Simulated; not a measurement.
# Br8Pd2Ag4, RPBE: a self-consistent calculation at fixed positions

Program: an electronic-structure code (development build), plane waves with its own PAW datasets. The cell is a known structure type with other elements put in, then strained and with its atoms displaced. It was generated, and needn't be a real material.

## Input

Lengths are in Å, energies in eV and positions fractional. Keys for the starting density, mixing and convergence are left out.

```yaml
crystal:
  lattice:
    - [5.302931, 4.327052, -0.157967]
    - [5.202308, -4.20097, 0.095485]
    - [0.050033, 0.254301, -8.357286]
  atoms:
    - { symbol: Br, position: [0.77366, 0.768089, 0.994966] }
    - { symbol: Br, position: [0.738638, 0.694302, 0.524379] }
    - { symbol: Br, position: [0.203891, 0.198862, 0.000249] }
    - { symbol: Br, position: [0.265361, 0.27526, 0.516558] }
    - { symbol: Pd, position: [0.982877, 0.006597, 0.97132] }
    - { symbol: Pd, position: [0.50071, 0.502858, 0.518822] }
    - { symbol: Ag, position: [0.95348, 0.4941, 0.752023] }
    - { symbol: Ag, position: [0.525975, 0.992621, 0.240926] }
    - { symbol: Ag, position: [0.033568, 0.463113, 0.226922] }
    - { symbol: Ag, position: [0.49714, 0.05081, 0.738554] }
    - { symbol: Br, position: [0.823656, 0.180752, 0.811514] }
    - { symbol: Br, position: [0.662476, 0.313763, 0.288133] }
    - { symbol: Br, position: [0.189636, 0.806047, 0.209386] }
    - { symbol: Br, position: [0.30683, 0.708648, 0.717057] }
kpoints:
  mp_grid: { grid: [3, 3, 2], shift: [0.0, 0.0, 0.5] }
magnetization:
  spin_polarized: false
scf:
  occupations: { method: fermi_dirac, width: 0.0119 }
  lower_state_search: "off"
hamiltonian:
  pseudopotentials: { kind: paw }
  xc: rpbe
basis:
  ecutwfc: 420
```

## Result

- Free energy: -66672.3605 eV per cell, -4762.3115 eV per atom (its zero depends on the PAW datasets)
- Energy extrapolated to zero smearing: -66672.3605 eV per cell
- Valence electrons: 168
- k-points at the start of the run: 9
- Spin: not polarised

Electrons near each atom are the smooth valence density's integral over a sphere (radii in Å: Br 1.40, Pd 1.40, Ag 1.40). The spheres may overlap, only waves up to 11 Å⁻¹ are summed, and the values aren't ionic charges.

| Atom | Electrons |
|---|---|
| Br 1 | 6.20 |
| Br 2 | 6.25 |
| Br 3 | 6.37 |
| Br 4 | 6.13 |
| Pd 5 | 18.01 |
| Pd 6 | 17.63 |
| Ag 7 | 17.99 |
| Ag 8 | 17.90 |
| Ag 9 | 17.88 |
| Ag 10 | 17.90 |
| Br 11 | 6.82 |
| Br 12 | 6.21 |
| Br 13 | 6.07 |
| Br 14 | 6.20 |

Long-wave Fourier components of the smooth valence density, as its integral over the cell times exp(-iG·r), in electrons:

| h k l | d, Å | Re | Im |
|---|---|---|---|
| 0 0 1 | 8.346 | 3.62 | 6.73 |
| 1 0 0 | 6.691 | 0.23 | 5.11 |
| 0 1 0 | 6.540 | -0.19 | -9.05 |
| 1 0 1 | 5.363 | 33.0 | 3.58 |
| 1 1 0 | 5.251 | -31.2 | -0.39 |
| 0 1 -1 | 5.249 | 32.5 | -1.04 |
| 1 0 -1 | 5.088 | 43.8 | 0.39 |
| 0 1 1 | 5.052 | 35.9 | -0.83 |
| 1 1 1 | 4.467 | 2.15 | 4.20 |
| 1 1 -1 | 4.423 | -4.47 | -4.02 |
| 1 -1 0 | 4.257 | -24.3 | 1.36 |
| 0 0 2 | 4.173 | -30.5 | -6.99 |
| 1 -1 1 | 3.888 | 3.87 | 8.95 |
| 1 -1 -1 | 3.704 | -8.96 | 0.41 |

This state isn't known to be the ground state.
